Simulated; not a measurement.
# Sc2Au2Ge2, PBE: a self-consistent calculation at fixed positions

Program: an electronic-structure code (development build), plane waves with its own PAW datasets. The cell is a known structure type with other elements put in, then strained and with its atoms displaced. It was generated, and needn't be a real material.

## Input

Lengths are in Å, energies in eV and positions fractional. Keys for the starting density, mixing and convergence are left out.

```yaml
crystal:
  lattice:
    - [4.321337, 0.044948, 0.009347]
    - [-2.121743, 3.71529, -0.009179]
    - [0.015096, -0.008402, 6.809736]
  atoms:
    - { symbol: Sc, position: [0.00937, 0.991889, 0.482909] }
    - { symbol: Au, position: [0.713731, 0.366651, 0.221529] }
    - { symbol: Au, position: [0.676984, 0.302148, 0.785258] }
    - { symbol: Sc, position: [0.978345, 0.993699, 0.993077] }
    - { symbol: Ge, position: [0.319457, 0.689055, 0.297211] }
    - { symbol: Ge, position: [0.329521, 0.645104, 0.693737] }
kpoints:
  mp_grid: { grid: [5, 5, 3], shift: [0.0, 0.5, 0.5] }
magnetization:
  spin_polarized: false
scf:
  occupations: { method: fermi_dirac }
  lower_state_search: "off"
hamiltonian:
  pseudopotentials: { kind: paw }
  xc: pbe
basis:
  ecutwfc: 420
```

## Result

- Free energy: -39163.9728 eV per cell, -6527.3288 eV per atom (its zero depends on the PAW datasets)
- Energy extrapolated to zero smearing: -39163.9486 eV per cell
- Valence electrons: 88
- k-points at the start of the run: 38
- Spin: not polarised

Electrons near each atom are the smooth valence density's integral over a sphere (radii in Å: Sc 1.40, Au 1.40, Ge 1.40). The spheres may overlap, only waves up to 11 Å⁻¹ are summed, and the values aren't ionic charges.

| Atom | Electrons |
|---|---|
| Sc 1 | 9.59 |
| Au 2 | 18.11 |
| Au 3 | 18.09 |
| Sc 4 | 9.55 |
| Ge 5 | 13.30 |
| Ge 6 | 13.16 |

Long-wave Fourier components of the smooth valence density, as the integral over the cell of the density times exp(-iG·r), in electrons:

| h k l | d, Å | Re | Im |
|---|---|---|---|
| 0 0 1 | 6.810 | -1.33 | -0.98 |
| 1 0 0 | 3.775 | -4.17 | 7.17 |
| 0 1 0 | 3.737 | -9.47 | -4.04 |
| 1 -1 0 | 3.707 | -14.5 | -3.31 |
| 0 0 2 | 3.405 | -26.4 | 2.21 |
| 1 0 1 | 3.305 | 1.72 | 8.30 |
| 1 0 -1 | 3.298 | 0.64 | 15.4 |
| 0 1 -1 | 3.280 | -3.07 | -11.6 |
| 0 1 1 | 3.273 | 4.84 | -8.21 |
| 1 -1 1 | 3.263 | -2.99 | -6.96 |
| 1 -1 -1 | 3.249 | 3.43 | -8.54 |
| 1 0 2 | 2.532 | 21.7 | -2.96 |
| 1 0 -2 | 2.525 | 23.6 | -5.26 |
| 0 1 -2 | 2.520 | 24.9 | -0.51 |

This state isn't known to be the ground state.
